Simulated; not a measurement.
# Si2Lu2Cd2Te6, r2SCAN: a self-consistent calculation at fixed positions

Program: an electronic-structure code (development build), plane waves with its own PAW datasets. The cell is a known structure type with other elements put in, then strained and with its atoms displaced. It was generated, and needn't be a real material.

## Input

Lengths are in Å, energies in eV and positions fractional. Keys for the starting density, mixing and convergence are left out.

```yaml
crystal:
  lattice:
    - [4.240594, 0.002611, -0.006961]
    - [2.115349, -7.962794, 0.008008]
    - [0.018284, 0.015925, -11.137106]
  atoms:
    - { symbol: Si, position: [0.760697, 0.497899, 0.248221] }
    - { symbol: Si, position: [0.273265, 0.493824, 0.753827] }
    - { symbol: Lu, position: [0.005541, 0.987247, 0.504872] }
    - { symbol: Lu, position: [0.980176, 0.006392, 0.993599] }
    - { symbol: Cd, position: [0.451131, 0.092613, 0.24571] }
    - { symbol: Cd, position: [0.512092, 0.917123, 0.750668] }
    - { symbol: Te, position: [0.376501, 0.241848, 0.452301] }
    - { symbol: Te, position: [0.576287, 0.771522, 0.944958] }
    - { symbol: Te, position: [0.638824, 0.767663, 0.532352] }
    - { symbol: Te, position: [0.369804, 0.246034, 0.041073] }
    - { symbol: Te, position: [0.096931, 0.890249, 0.254712] }
    - { symbol: Te, position: [0.911814, 0.109577, 0.741458] }
kpoints:
  mp_grid: { grid: [5, 3, 2], shift: [0.5, 0.0, 0.0] }
magnetization:
  spin_polarized: false
scf:
  occupations: { method: fermi_dirac, width: 0.0555 }
  lower_state_search: "off"
hamiltonian:
  pseudopotentials: { kind: paw }
  xc: r2scan
basis:
  ecutwfc: 500
```

## Result

- Free energy: -89270.4432 eV per cell, -7439.2036 eV per atom (its zero depends on the PAW datasets)
- Energy extrapolated to zero smearing: -89270.3983 eV per cell
- Valence electrons: 194
- k-points at the start of the run: 16
- Spin: not polarised

Electrons near each atom are the smooth valence density's integral over a sphere (radii in Å: Si 1.40, Lu 1.40, Cd 1.40, Te 1.40). The spheres may overlap, only waves up to 11 Å⁻¹ are summed, and the values aren't ionic charges.

| Atom | Electrons |
|---|---|
| Si 1 | 2.42 |
| Si 2 | 2.43 |
| Lu 3 | 23.04 |
| Lu 4 | 22.94 |
| Cd 5 | 19.07 |
| Cd 6 | 19.12 |
| Te 7 | 14.22 |
| Te 8 | 14.33 |
| Te 9 | 14.31 |
| Te 10 | 14.26 |
| Te 11 | 14.33 |
| Te 12 | 14.37 |

Long-wave Fourier components of the smooth valence density, as its integral over the cell times exp(-iG·r), in electrons:

| h k l | d, Å | Re | Im |
|---|---|---|---|
| 0 0 1 | 11.137 | -1.00 | 1.54 |
| 0 1 0 | 7.964 | 99.1 | -0.40 |
| 0 1 -1 | 6.487 | 15.7 | -6.27 |
| 0 1 1 | 6.469 | -16.9 | -0.66 |
| 0 0 2 | 5.569 | 22.3 | 3.27 |
| 0 1 -2 | 4.570 | 5.26 | 1.50 |
| 0 1 2 | 4.558 | -2.30 | 1.51 |
| 1 0 0 | 4.099 | -6.24 | -4.71 |
| 1 1 0 | 4.097 | -0.42 | -0.95 |
| 0 2 0 | 3.982 | 15.5 | 4.80 |
| 1 0 1 | 3.852 | -26.8 | -1.05 |
| 1 1 1 | 3.848 | 20.1 | 1.26 |
| 1 0 -1 | 3.842 | 19.8 | -1.39 |
| 1 1 -1 | 3.842 | -17.3 | -4.67 |

This state isn't known to be the ground state.
